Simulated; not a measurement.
# Pb4O4H4Hg4, r2SCAN: a self-consistent calculation at fixed positions

Program: an electronic-structure code (development build), plane waves with its own PAW datasets. The cell is a known structure type with other elements put in, then strained and with its atoms displaced. It was generated, and needn't be a real material.

## Input

Lengths are in Å, energies in eV and positions fractional. Keys for the starting density, mixing and convergence are left out.

```yaml
crystal:
  lattice:
    - [7.098622, -0.021842, -0.031347]
    - [-0.011754, 3.956294, 0.042963]
    - [-0.041956, 0.106852, 9.807958]
  atoms:
    - { symbol: Pb, position: [0.807883, 0.259015, 0.590769] }
    - { symbol: Pb, position: [0.678185, 0.752887, 0.074957] }
    - { symbol: Pb, position: [0.315357, 0.25217, 0.91928] }
    - { symbol: Pb, position: [0.180652, 0.747164, 0.410336] }
    - { symbol: O, position: [0.882537, 0.773755, 0.473039] }
    - { symbol: O, position: [0.621085, 0.246377, 0.975971] }
    - { symbol: O, position: [0.392407, 0.724663, 0.028858] }
    - { symbol: O, position: [0.123037, 0.241545, 0.526358] }
    - { symbol: H, position: [0.765577, 0.744901, 0.406419] }
    - { symbol: H, position: [0.748726, 0.235066, 0.909509] }
    - { symbol: H, position: [0.255194, 0.743186, 0.089923] }
    - { symbol: H, position: [0.247013, 0.231028, 0.592553] }
    - { symbol: Hg, position: [0.538434, 0.251415, 0.324479] }
    - { symbol: Hg, position: [0.951625, 0.755703, 0.814924] }
    - { symbol: Hg, position: [0.035374, 0.251162, 0.173394] }
    - { symbol: Hg, position: [0.461342, 0.745438, 0.681778] }
kpoints:
  mp_grid: { grid: [3, 5, 2], shift: [0.0, 0.0, 0.0] }
magnetization:
  spin_polarized: false
scf:
  occupations: { method: fermi_dirac, width: 0.1014 }
  lower_state_search: "off"
hamiltonian:
  pseudopotentials: { kind: paw }
  xc: r2scan
basis:
  ecutwfc: 500
```

## Result

- Free energy: -105328.0498 eV per cell, -6583.0031 eV per atom (its zero depends on the PAW datasets)
- Energy extrapolated to zero smearing: -105327.9623 eV per cell
- Valence electrons: 164
- k-points at the start of the run: 16
- Spin: not polarised

Electrons near each atom are the smooth valence density's integral over a sphere (radii in Å: Pb 1.40, O 0.95, H 0.66, Hg 1.40). The spheres may overlap, only waves up to 11 Å⁻¹ are summed, and the values aren't ionic charges.

| Atom | Electrons |
|---|---|
| Pb 1 | 11.99 |
| Pb 2 | 12.15 |
| Pb 3 | 12.03 |
| Pb 4 | 12.01 |
| O 5 | 5.82 |
| O 6 | 5.82 |
| O 7 | 5.82 |
| O 8 | 5.78 |
| H 9 | 0.85 |
| H 10 | 0.74 |
| H 11 | 0.69 |
| H 12 | 0.79 |
| Hg 13 | 18.57 |
| Hg 14 | 18.59 |
| Hg 15 | 18.58 |
| Hg 16 | 18.58 |

Long-wave Fourier components of the smooth valence density, as its integral over the cell times exp(-iG·r), in electrons:

| h k l | d, Å | Re | Im |
|---|---|---|---|
| 0 0 1 | 9.806 | 0.89 | 1.22 |
| 1 0 0 | 7.098 | -1.10 | 1.76 |
| 1 0 -1 | 5.774 | -0.95 | 0.75 |
| 1 0 1 | 5.727 | -5.15 | 0.13 |
| 0 0 2 | 4.903 | 0.95 | -0.63 |
| 1 0 -2 | 4.051 | -13.3 | 0.92 |
| 1 0 2 | 4.018 | 10.2 | -1.52 |
| 0 1 0 | 3.955 | -0.36 | -0.14 |
| 0 1 1 | 3.696 | -30.1 | -0.20 |
| 0 1 -1 | 3.641 | 28.6 | -0.52 |
| 2 0 0 | 3.549 | 25.4 | 0.71 |
| 1 -1 0 | 3.464 | 2.53 | 1.14 |
| 1 1 0 | 3.447 | 1.22 | 0.86 |
| 2 0 -1 | 3.346 | 33.3 | 2.20 |

This state isn't known to be the ground state.
